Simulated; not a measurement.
# Au2Cs2Te2, r2SCAN: a self-consistent calculation at fixed positions

Program: an electronic-structure code (development build), plane waves with its own PAW datasets. The cell is a known structure type with other elements put in, at an estimated volume. It was generated, and needn't be a real material.

## Input

Lengths are in Å, energies in eV and positions fractional. Keys for the starting density, mixing and convergence are left out.

```yaml
crystal:
  lattice:
    - [2.389365, 4.138498, 0.0]
    - [-2.389365, 4.138498, 0.0]
    - [0.0, 0.0, 10.022374]
  atoms:
    - { symbol: Au, position: [0.3333, 0.3334, 0.25] }
    - { symbol: Au, position: [0.6666, 0.6667, 0.75] }
    - { symbol: Cs, position: [0.0, 0.0, 0.0] }
    - { symbol: Cs, position: [0.0, 0.0, 0.5] }
    - { symbol: Te, position: [0.3333, 0.3334, 0.75] }
    - { symbol: Te, position: [0.6666, 0.6667, 0.25] }
kpoints:
  mp_grid: { grid: [4, 4, 2], shift: [0.0, 0.0, 0.0] }
magnetization:
  spin_polarized: false
scf:
  occupations: { method: gaussian, width: 0.1915 }
  lower_state_search: "off"
hamiltonian:
  pseudopotentials: { kind: paw }
  xc: r2scan
basis:
  ecutwfc: 500
```

## Result

- Free energy: -51692.7777 eV per cell, -8615.4629 eV per atom (its zero depends on the PAW datasets)
- Energy extrapolated to zero smearing: -51692.7622 eV per cell
- Valence electrons: 88
- k-points at the start of the run: 14
- Spin: not polarised

Electrons near each atom are the smooth valence density's integral over a sphere (radii in Å: Au 1.40, Cs 1.40, Te 1.40). The spheres may overlap, only waves up to 11 Å⁻¹ are summed, and the values aren't ionic charges.

| Atom | Electrons |
|---|---|
| Au 1 | 17.86 |
| Au 2 | 17.86 |
| Cs 3 | 6.72 |
| Cs 4 | 6.72 |
| Te 5 | 14.17 |
| Te 6 | 14.17 |

Long-wave Fourier components of the smooth valence density, as the integral over the cell of the density times exp(-iG·r), in electrons:

| h k l | d, Å | Re | Im |
|---|---|---|---|
| 0 0 2 | 5.011 | -45.9 | 0.00 |
| 0 1 0 | 4.138 | -16.7 | 0.01 |
| 1 0 0 | 4.138 | -16.7 | -0.01 |
| 1 1 0 | 4.138 | -16.7 | 0.00 |
| 0 1 1 | 3.825 | -4.66 | 0.00 |
| 0 1 -1 | 3.825 | 4.66 | 0.00 |
| 1 0 1 | 3.825 | -4.66 | 0.00 |
| 1 0 -1 | 3.825 | 4.66 | 0.00 |
| 1 1 1 | 3.825 | 4.67 | 0.00 |
| 1 1 -1 | 3.825 | -4.67 | 0.00 |
| 0 1 2 | 3.191 | 29.0 | -0.01 |
| 0 1 -2 | 3.191 | 29.0 | -0.01 |
| 1 0 2 | 3.191 | 29.0 | 0.01 |
| 1 0 -2 | 3.191 | 29.0 | 0.01 |

This state isn't known to be the ground state.
